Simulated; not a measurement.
# Ni6Sn2, HSE06: a self-consistent calculation at fixed positions

Program: an electronic-structure code (development build), plane waves with its own PAW datasets. The cell is a known structure type with other elements put in, then strained and with its atoms displaced. It was generated, and needn't be a real material.

## Input

Lengths are in Å, energies in eV and positions fractional. Keys for the starting density, mixing and convergence are left out.

```yaml
crystal:
  lattice:
    - [4.698222, -0.005329, 0.043986]
    - [-0.005329, 4.783528, -0.021205]
    - [0.043986, -0.021205, 4.787921]
  atoms:
    - { symbol: Ni, position: [0.243285, 6.0e-06, 0.529316] }
    - { symbol: Ni, position: [0.474474, 0.729694, 0.970397] }
    - { symbol: Ni, position: [0.760038, 0.951691, 0.483735] }
    - { symbol: Ni, position: [0.500817, 0.255789, 0.994052] }
    - { symbol: Ni, position: [0.026869, 0.509453, 0.747003] }
    - { symbol: Ni, position: [0.965285, 0.49403, 0.236552] }
    - { symbol: Sn, position: [0.985501, 0.978293, 0.959634] }
    - { symbol: Sn, position: [0.514649, 0.494935, 0.523818] }
kpoints:
  mp_grid: { grid: [2, 2, 2], shift: [0, 0, 0] }
magnetization:
  spin_polarized: false
scf:
  occupations: { method: gaussian, width: 0.0606 }
hamiltonian:
  pseudopotentials: { kind: paw }
  xc: hse06
basis:
  ecutwfc: 420
```

## Result

The hybrid ran on the mesh above. Its free energy and density were then corrected to a 4×4×4 mesh, by adding the change that a PBE run showed between the two meshes.

- Free energy: -47082.3273 eV per cell, -5885.2909 eV per atom (its zero depends on the PAW datasets)
- Valence electrons: 136
- k-points at the start of the run: 8
- Spin: not polarised

Electrons near each atom are the smooth valence density's integral over a sphere (radii in Å: Ni 1.38, Sn 1.40). The spheres may overlap, only waves up to 11 Å⁻¹ are summed, and the values aren't ionic charges.

| Atom | Electrons |
|---|---|
| Ni 1 | 17.83 |
| Ni 2 | 17.90 |
| Ni 3 | 17.86 |
| Ni 4 | 17.79 |
| Ni 5 | 17.92 |
| Ni 6 | 17.75 |
| Sn 7 | 12.57 |
| Sn 8 | 12.56 |

Long-wave Fourier components of the smooth valence density, as its integral over the cell times exp(-iG·r), in electrons:

| h k l | d, Å | Re | Im |
|---|---|---|---|
| 0 0 1 | 4.787 | 0.88 | 9.34 |
| 0 1 0 | 4.783 | -3.43 | 6.18 |
| 1 0 0 | 4.698 | 1.28 | 0.28 |
| 0 1 -1 | 3.399 | -10.4 | -5.04 |
| 1 0 1 | 3.384 | -1.78 | -4.15 |
| 0 1 1 | 3.369 | -17.1 | -1.49 |
| 1 -1 0 | 3.355 | -4.97 | -3.50 |
| 1 1 0 | 3.348 | -8.52 | 1.28 |
| 1 0 -1 | 3.322 | -21.3 | 0.03 |
| 1 -1 1 | 2.773 | -8.12 | 3.25 |
| 1 1 1 | 2.753 | 4.53 | 6.70 |
| 1 1 -1 | 2.735 | 6.72 | -1.28 |
| 1 -1 -1 | 2.723 | -4.34 | -1.51 |
| 0 0 2 | 2.394 | 34.2 | 2.15 |

This state isn't known to be the ground state.
